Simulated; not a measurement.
# Ni2Si2Nb2, PBE: a self-consistent calculation at fixed positions

Program: an electronic-structure code (development build), plane waves with its own PAW datasets. The cell is disordered. It was generated, and needn't be a real material.

## Input

Lengths are in Å, energies in eV and positions fractional. Keys for the starting density, mixing and convergence are left out.

```yaml
crystal:
  lattice:
    - [4.130478, 0.176036, -0.642625]
    - [0.191803, 4.720454, 0.330094]
    - [0.355317, -0.144448, 4.680429]
  atoms:
    - { symbol: Ni, position: [0.480801, 0.250863, 0.452305] }
    - { symbol: Ni, position: [0.160833, 0.887632, 0.603337] }
    - { symbol: Si, position: [0.534892, 0.806418, 0.275237] }
    - { symbol: Si, position: [0.062913, 0.563682, 0.267515] }
    - { symbol: Nb, position: [0.980204, 0.079078, 0.080289] }
    - { symbol: Nb, position: [0.700633, 0.61323, 0.807309] }
kpoints:
  mp_grid: { grid: [4, 4, 4], shift: [0.5, 0.5, 0.0] }
magnetization:
  spin_polarized: false
scf:
  occupations: { method: fermi_dirac }
  lower_state_search: "off"
hamiltonian:
  pseudopotentials: { kind: paw }
  xc: pbe
basis:
  ecutwfc: 420
```

## Result

- Free energy: -22054.7945 eV per cell, -3675.7991 eV per atom (its zero depends on the PAW datasets)
- Energy extrapolated to zero smearing: -22054.7283 eV per cell
- Valence electrons: 70
- k-points at the start of the run: 32
- Spin: not polarised

Electrons near each atom are the smooth valence density's integral over a sphere (radii in Å: Ni 1.38, Si 1.40, Nb 1.40). The spheres may overlap, only waves up to 11 Å⁻¹ are summed, and the values aren't ionic charges.

| Atom | Electrons |
|---|---|
| Ni 1 | 17.81 |
| Ni 2 | 18.06 |
| Si 3 | 4.07 |
| Si 4 | 3.98 |
| Nb 5 | 11.53 |
| Nb 6 | 11.48 |

Long-wave Fourier components of the smooth valence density, as its integral over the cell times exp(-iG·r), in electrons:

| h k l | d, Å | Re | Im |
|---|---|---|---|
| 0 1 0 | 4.718 | 11.9 | -0.63 |
| 0 0 1 | 4.676 | -16.5 | 4.53 |
| 1 0 0 | 4.159 | -0.97 | -5.53 |
| 0 1 1 | 3.404 | -19.2 | 3.40 |
| 0 1 -1 | 3.245 | 9.42 | 5.69 |
| 1 0 -1 | 3.244 | 12.7 | 11.4 |
| 1 1 0 | 3.243 | 14.1 | 0.23 |
| 1 -1 0 | 3.010 | 9.81 | -25.6 |
| 1 0 1 | 2.987 | 13.1 | 17.1 |
| 1 1 -1 | 2.705 | -14.3 | -16.9 |
| 1 -1 -1 | 2.642 | -3.14 | 22.3 |
| 1 1 1 | 2.626 | 5.49 | -8.73 |
| 1 -1 1 | 2.433 | 13.2 | 23.6 |
| 0 2 0 | 2.359 | -6.76 | 2.96 |

This state isn't known to be the ground state.
